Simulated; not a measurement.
# LuS4, r2SCAN: a self-consistent calculation at fixed positions

Program: an electronic-structure code (development build), plane waves with its own PAW datasets. The system is an isolated atom, molecule or cluster in a periodic box.

## Input

Lengths are in Å, energies in eV and positions fractional. Keys for the starting density, mixing and convergence are left out.

```yaml
crystal:
  lattice:
    - [11.053637, 0.0, 0.0]
    - [0.0, 13.425448, 0.0]
    - [0.0, 0.0, 12.673784]
  atoms:
    - { symbol: Lu, position: [0.498223651, 0.507744951, 0.500265716] }
    - { symbol: S, position: [0.482767403, 0.336194032, 0.62894126] }
    - { symbol: S, position: [0.591667844, 0.37158339, 0.356133217] }
    - { symbol: S, position: [0.408332156, 0.630613591, 0.643866783] }
    - { symbol: S, position: [0.510521031, 0.663805968, 0.381721461] }
kpoints:
  mp_grid: { grid: [1, 1, 1], shift: [0.0, 0.0, 0.0] }
magnetization:
  spin_polarized: false
scf:
  occupations: { method: gaussian, width: 0.1795 }
  lower_state_search: "off"
hamiltonian:
  pseudopotentials: { kind: paw }
  xc: r2scan
basis:
  ecutwfc: 500
```

## Result

- Free energy: -18361.7192 eV per cell, -3672.3438 eV per atom (its zero depends on the PAW datasets)
- Energy extrapolated to zero smearing: -18361.5925 eV per cell
- Valence electrons: 49
- k-points at the start of the run: 1
- Spin: not polarised

Electrons near each atom are the smooth valence density's integral over a sphere (radii in Å: Lu 1.40, S 1.32). The spheres may overlap, only waves up to 11 Å⁻¹ are summed, and the values aren't ionic charges.

| Atom | Electrons |
|---|---|
| Lu 1 | 22.69 |
| S 2 | 4.86 |
| S 3 | 4.88 |
| S 4 | 4.92 |
| S 5 | 4.95 |

Long-wave Fourier components of the smooth valence density, as its integral over the cell times exp(-iG·r), in electrons:

| h k l | d, Å | Re | Im |
|---|---|---|---|
| 0 1 0 | 13.425 | -37.9 | 1.24 |
| 0 0 1 | 12.674 | -39.4 | 0.31 |
| 1 0 0 | 11.054 | -44.7 | -0.51 |
| 0 1 1 | 9.216 | 32.4 | -1.54 |
| 0 1 -1 | 9.216 | 31.8 | -1.28 |
| 1 1 0 | 8.534 | 38.6 | -0.86 |
| 1 -1 0 | 8.534 | 31.5 | 1.56 |
| 1 0 1 | 8.330 | 41.9 | 0.13 |
| 1 0 -1 | 8.330 | 31.2 | 0.68 |
| 1 1 1 | 7.079 | -36.8 | 1.05 |
| 1 1 -1 | 7.079 | -27.6 | 1.06 |
| 1 -1 1 | 7.079 | -30.3 | -1.43 |
| 1 -1 -1 | 7.079 | -25.9 | -1.92 |
| 0 2 0 | 6.713 | 16.8 | -2.20 |

This state isn't known to be the ground state.
